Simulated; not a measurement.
# O4Zr2F2S2, r2SCAN: a self-consistent calculation at fixed positions

Program: an electronic-structure code (development build), plane waves with its own PAW datasets. The cell is a known structure type with other elements put in, at an estimated volume. It was generated, and needn't be a real material.

## Input

Lengths are in Å, energies in eV and positions fractional. Keys for the starting density, mixing and convergence are left out.

```yaml
crystal:
  lattice:
    - [6.340801, 0.0, 0.0]
    - [0.0, 5.157707, 0.0]
    - [-1.29194, 0.0, 4.040881]
  atoms:
    - { symbol: O, position: [0.6891, 0.0363, 0.3323] }
    - { symbol: O, position: [0.3109, 0.5363, 0.6677] }
    - { symbol: O, position: [0.3109, 0.9637, 0.6677] }
    - { symbol: O, position: [0.6891, 0.4637, 0.3323] }
    - { symbol: Zr, position: [0.2894, 0.25, 0.1517] }
    - { symbol: Zr, position: [0.7106, 0.75, 0.8483] }
    - { symbol: F, position: [0.8814, 0.25, 0.7818] }
    - { symbol: F, position: [0.1186, 0.75, 0.2182] }
    - { symbol: S, position: [0.8278, 0.25, 0.4245] }
    - { symbol: S, position: [0.1722, 0.75, 0.5755] }
kpoints:
  mp_grid: { grid: [3, 4, 5], shift: [0.5, 0.0, 0.5] }
magnetization:
  spin_polarized: false
scf:
  occupations: { method: fermi_dirac }
  lower_state_search: "off"
hamiltonian:
  pseudopotentials: { kind: paw }
  xc: r2scan
basis:
  ecutwfc: 500
```

## Result

- Free energy: -14082.1854 eV per cell, -1408.2185 eV per atom (its zero depends on the PAW datasets)
- Energy extrapolated to zero smearing: -14082.0235 eV per cell
- Valence electrons: 74
- k-points at the start of the run: 24
- Spin: not polarised

Electrons near each atom are the smooth valence density's integral over a sphere (radii in Å: O 0.95, Zr 1.40, F 0.96, S 1.32). The spheres may overlap, only waves up to 11 Å⁻¹ are summed, and the values aren't ionic charges.

| Atom | Electrons |
|---|---|
| O 1 | 6.12 |
| O 2 | 6.12 |
| O 3 | 6.12 |
| O 4 | 6.12 |
| Zr 5 | 9.94 |
| Zr 6 | 9.94 |
| F 7 | 7.01 |
| F 8 | 7.01 |
| S 9 | 10.26 |
| S 10 | 10.26 |

Long-wave Fourier components of the smooth valence density, as its integral over the cell times exp(-iG·r), in electrons:

| h k l | d, Å | Re | Im |
|---|---|---|---|
| 1 0 0 | 6.040 | 0.90 | 0.00 |
| 0 0 1 | 4.041 | -4.88 | 0.00 |
| 1 0 -1 | 3.962 | 1.25 | 0.00 |
| 1 1 0 | 3.922 | 3.39 | 0.00 |
| 1 -1 0 | 3.922 | -3.39 | 0.00 |
| 0 1 1 | 3.181 | -5.82 | 0.00 |
| 0 1 -1 | 3.181 | 5.82 | 0.00 |
| 1 1 -1 | 3.142 | -21.8 | 0.00 |
| 1 -1 -1 | 3.142 | 21.8 | 0.00 |
| 2 0 0 | 3.020 | -24.8 | 0.00 |
| 1 0 1 | 2.967 | 0.82 | 0.00 |
| 2 0 -1 | 2.875 | 16.7 | 0.00 |
| 2 1 0 | 2.606 | 15.2 | 0.00 |
| 2 -1 0 | 2.606 | -15.2 | 0.00 |

This state isn't known to be the ground state.
